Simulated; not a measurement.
# AgCs2Cl6, a composed functional: a self-consistent calculation at fixed positions

Program: an electronic-structure code (development build), plane waves with its own PAW datasets. The cell is a known structure type with other elements put in, then strained and with its atoms displaced. It was generated, and needn't be a real material.

## Input

Lengths are in Å, energies in eV and positions fractional. Keys for the starting density, mixing and convergence are left out.

```yaml
crystal:
  lattice:
    - [-0.000188, 5.236169, 5.274486]
    - [5.265486, -0.048, 5.322299]
    - [5.215131, 5.233627, 0.002355]
  atoms:
    - { symbol: Ag, position: [0.007861, 0.010166, 0.964818] }
    - { symbol: Cs, position: [0.229047, 0.249056, 0.253133] }
    - { symbol: Cs, position: [0.717158, 0.769824, 0.766109] }
    - { symbol: Cl, position: [0.792479, 0.23765, 0.222084] }
    - { symbol: Cl, position: [0.230044, 0.78337, 0.218962] }
    - { symbol: Cl, position: [0.234565, 0.787573, 0.773126] }
    - { symbol: Cl, position: [0.754093, 0.226912, 0.803149] }
    - { symbol: Cl, position: [0.245239, 0.219146, 0.775667] }
    - { symbol: Cl, position: [0.762858, 0.758609, 0.251989] }
kpoints:
  mp_grid: { grid: [2, 2, 2], shift: [0, 0, 0] }
magnetization:
  spin_polarized: false
scf:
  occupations: { method: fermi_dirac, width: 0.0418 }
hamiltonian:
  pseudopotentials: { kind: paw }
  xc:
    exchange: pbe
    correlation: pbe
    exx: { coeff: 0.32, omega: 0.13 }
basis:
  ecutwfc: 420
```

## Result

The hybrid ran on the mesh above. Its free energy and density were then corrected to a 3×3×3 mesh, by adding the change that a PBE run showed between the two meshes.

- Free energy: -25438.2905 eV per cell, -2826.4767 eV per atom (its zero depends on the PAW datasets)
- Valence electrons: 79
- k-points at the start of the run: 8
- Spin: not polarised

Electrons near each atom are the smooth valence density's integral over a sphere (radii in Å: Ag 1.40, Cs 1.40, Cl 1.28). The spheres may overlap, only waves up to 11 Å⁻¹ are summed, and the values aren't ionic charges.

| Atom | Electrons |
|---|---|
| Ag 1 | 18.32 |
| Cs 2 | 6.69 |
| Cs 3 | 6.69 |
| Cl 4 | 6.12 |
| Cl 5 | 6.12 |
| Cl 6 | 6.27 |
| Cl 7 | 6.25 |
| Cl 8 | 6.20 |
| Cl 9 | 6.13 |

Long-wave Fourier components of the smooth valence density, as its integral over the cell times exp(-iG·r), in electrons:

| h k l | d, Å | Re | Im |
|---|---|---|---|
| 0 1 0 | 6.136 | 23.1 | -1.21 |
| 1 0 0 | 6.063 | 20.0 | -1.02 |
| 1 1 1 | 6.062 | 20.6 | 1.29 |
| 0 0 1 | 6.058 | 22.8 | 3.24 |
| 1 1 0 | 5.297 | 15.2 | -5.31 |
| 1 0 1 | 5.259 | 15.9 | -0.37 |
| 0 1 1 | 5.240 | 15.9 | 3.34 |
| 0 1 -1 | 3.748 | 14.2 | -6.54 |
| 1 2 1 | 3.743 | 14.3 | 1.52 |
| 1 -1 0 | 3.730 | 14.2 | 0.61 |
| 2 1 1 | 3.716 | 13.4 | 1.26 |
| 1 0 -1 | 3.708 | 13.2 | -0.55 |
| 1 1 2 | 3.694 | 14.1 | 5.45 |
| 1 2 0 | 3.208 | 12.9 | -2.89 |

This state isn't known to be the ground state.
